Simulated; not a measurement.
# Ni2Sb2, LDA +U: a self-consistent calculation at fixed positions

Program: an electronic-structure code (development build), plane waves with its own PAW datasets. The cell is a known structure type with other elements put in, at an estimated volume. It was generated, and needn't be a real material.

## Input

Lengths are in Å, energies in eV and positions fractional. Keys for the starting density, mixing and convergence are left out.

```yaml
crystal:
  lattice:
    - [5.57718448, 2.78859224, 2.78859224]
    - [2.78859224, 5.57718448, 2.78859224]
    - [2.78859224, 2.78859224, 5.57718448]
  atoms:
    - { symbol: Ni, position: [0.0, 0.0, 0.0], spin: 3.0 }
    - { symbol: Ni, position: [0.5, 0.5, 0.5], spin: 3.0 }
    - { symbol: Sb, position: [0.25, 0.25, 0.25] }
    - { symbol: Sb, position: [0.75, 0.75, 0.75] }
kpoints:
  mp_grid: { grid: [5, 5, 5], shift: [0.0, 0.0, 0.0] }
magnetization:
  spin_polarized: true
scf:
  occupations: { method: fermi_dirac, width: 0.01 }
hamiltonian:
  pseudopotentials: { kind: paw }
  xc: lda
  hubbard:
    projectors: all-electron-ortho-atomic
    sites: [{ species: Ni, l: d, u_eff: 2.63 }]
basis:
  ecutwfc: 420
```

## Result

- Free energy: -24214.8458 eV per cell, -6053.7114 eV per atom (its zero depends on the PAW datasets)
- Energy extrapolated to zero smearing: -24214.8452 eV per cell
- Valence electrons: 66
- k-points at the start of the run: 19
- Spin: collinear
- Total spin moment of the cell: about -0.4 μB

Electrons near each atom are the smooth valence density's integral over a sphere (radii in Å: Ni 1.38, Sb 1.40). The spheres may overlap, only waves up to 11 Å⁻¹ are summed, and the values aren't ionic charges. The spin moments are the program's own, from other spheres that don't overlap.

| Atom | Electrons | Spin moment, μB |
|---|---|---|
| Ni 1 | 17.37 | -0.15 |
| Ni 2 | 17.37 | -0.15 |
| Sb 3 | 12.94 | -0.02 |
| Sb 4 | 12.94 | -0.02 |

Long-wave Fourier components of the smooth valence density, as its integral over the cell times exp(-iG·r), in electrons:

| h k l | d, Å | Re | Im |
|---|---|---|---|
| 2 2 2 | 3.220 | 9.54 | 0.00 |
| 0 1 1 | 3.220 | 9.53 | 0.00 |
| 1 0 1 | 3.220 | 9.53 | 0.00 |
| 1 1 0 | 3.220 | 9.53 | 0.00 |
| 1 2 1 | 2.789 | 42.8 | 0.00 |
| 2 1 1 | 2.789 | 42.8 | 0.00 |
| 1 1 2 | 2.789 | 42.8 | 0.00 |
| 3 3 2 | 1.972 | 32.3 | 0.00 |
| 3 2 3 | 1.972 | 32.3 | 0.00 |
| 0 1 -1 | 1.972 | 32.3 | 0.00 |
| 1 -1 0 | 1.972 | 32.3 | 0.00 |
| 2 3 3 | 1.972 | 32.3 | 0.00 |
| 1 0 -1 | 1.972 | 32.3 | 0.00 |
| 3 4 3 | 1.682 | 8.58 | 0.00 |

This state isn't known to be the ground state.
